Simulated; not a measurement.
# Sc2B2O7, RPBE: a self-consistent calculation at fixed positions

Program: an electronic-structure code (development build), plane waves with its own PAW datasets. The cell is a known structure type with other elements put in, then strained and with its atoms displaced. It was generated, and needn't be a real material.

## Input

Lengths are in Å, energies in eV and positions fractional. Keys for the starting density, mixing and convergence are left out.

```yaml
crystal:
  lattice:
    - [3.1509, 4.06407, 0.174921]
    - [3.157547, -4.069151, -0.120016]
    - [0.996816, -0.159511, -4.365943]
  atoms:
    - { symbol: Sc, position: [0.313693, 0.707676, 0.459642] }
    - { symbol: Sc, position: [0.690249, 0.300324, 0.511535] }
    - { symbol: B, position: [0.208391, 0.216307, 0.092223] }
    - { symbol: B, position: [0.789166, 0.777316, 0.933094] }
    - { symbol: O, position: [0.982681, 0.042024, 0.944122] }
    - { symbol: O, position: [0.413146, 0.407505, 0.757788] }
    - { symbol: O, position: [0.607124, 0.586938, 0.200548] }
    - { symbol: O, position: [0.387019, 0.118413, 0.277836] }
    - { symbol: O, position: [0.900144, 0.617238, 0.719897] }
    - { symbol: O, position: [0.595661, 0.890824, 0.727302] }
    - { symbol: O, position: [0.088661, 0.372795, 0.277916] }
kpoints:
  mp_grid: { grid: [4, 4, 4], shift: [0.5, 0.0, 0.5] }
magnetization:
  spin_polarized: false
scf:
  occupations: { method: fermi_dirac }
  lower_state_search: "off"
hamiltonian:
  pseudopotentials: { kind: paw }
  xc: rpbe
basis:
  ecutwfc: 420
```

## Result

- Free energy: -8586.5960 eV per cell, -780.5996 eV per atom (its zero depends on the PAW datasets)
- Energy extrapolated to zero smearing: -8586.4531 eV per cell
- Valence electrons: 70
- k-points at the start of the run: 32
- Spin: not polarised

Electrons near each atom are the smooth valence density's integral over a sphere (radii in Å: Sc 1.40, B 1.15, O 0.95). The spheres may overlap, only waves up to 11 Å⁻¹ are summed, and the values aren't ionic charges.

| Atom | Electrons |
|---|---|
| Sc 1 | 9.99 |
| Sc 2 | 10.26 |
| B 3 | 4.46 |
| B 4 | 4.49 |
| O 5 | 5.81 |
| O 6 | 5.67 |
| O 7 | 5.83 |
| O 8 | 5.90 |
| O 9 | 5.71 |
| O 10 | 5.76 |
| O 11 | 5.80 |

Long-wave Fourier components of the smooth valence density, as its integral over the cell times exp(-iG·r), in electrons:

| h k l | d, Å | Re | Im |
|---|---|---|---|
| 1 0 0 | 4.942 | -8.55 | 1.13 |
| 0 1 0 | 4.875 | -7.67 | -1.97 |
| 0 0 1 | 4.366 | -9.43 | 0.38 |
| 1 -1 0 | 4.059 | 2.25 | 0.67 |
| 0 1 1 | 3.663 | 0.91 | 1.65 |
| 1 0 1 | 3.502 | -0.57 | 2.33 |
| 1 -1 -1 | 3.086 | 17.7 | 0.15 |
| 1 0 -1 | 3.082 | 16.7 | 0.16 |
| 1 1 0 | 3.081 | 0.50 | -2.32 |
| 0 1 -1 | 2.954 | 12.6 | -1.84 |
| 1 -1 1 | 2.871 | 17.3 | 3.34 |
| 1 1 1 | 2.818 | -15.0 | -0.20 |
| 2 -1 0 | 2.490 | 6.72 | 2.44 |
| 2 0 0 | 2.471 | 2.47 | 1.08 |

This state isn't known to be the ground state.
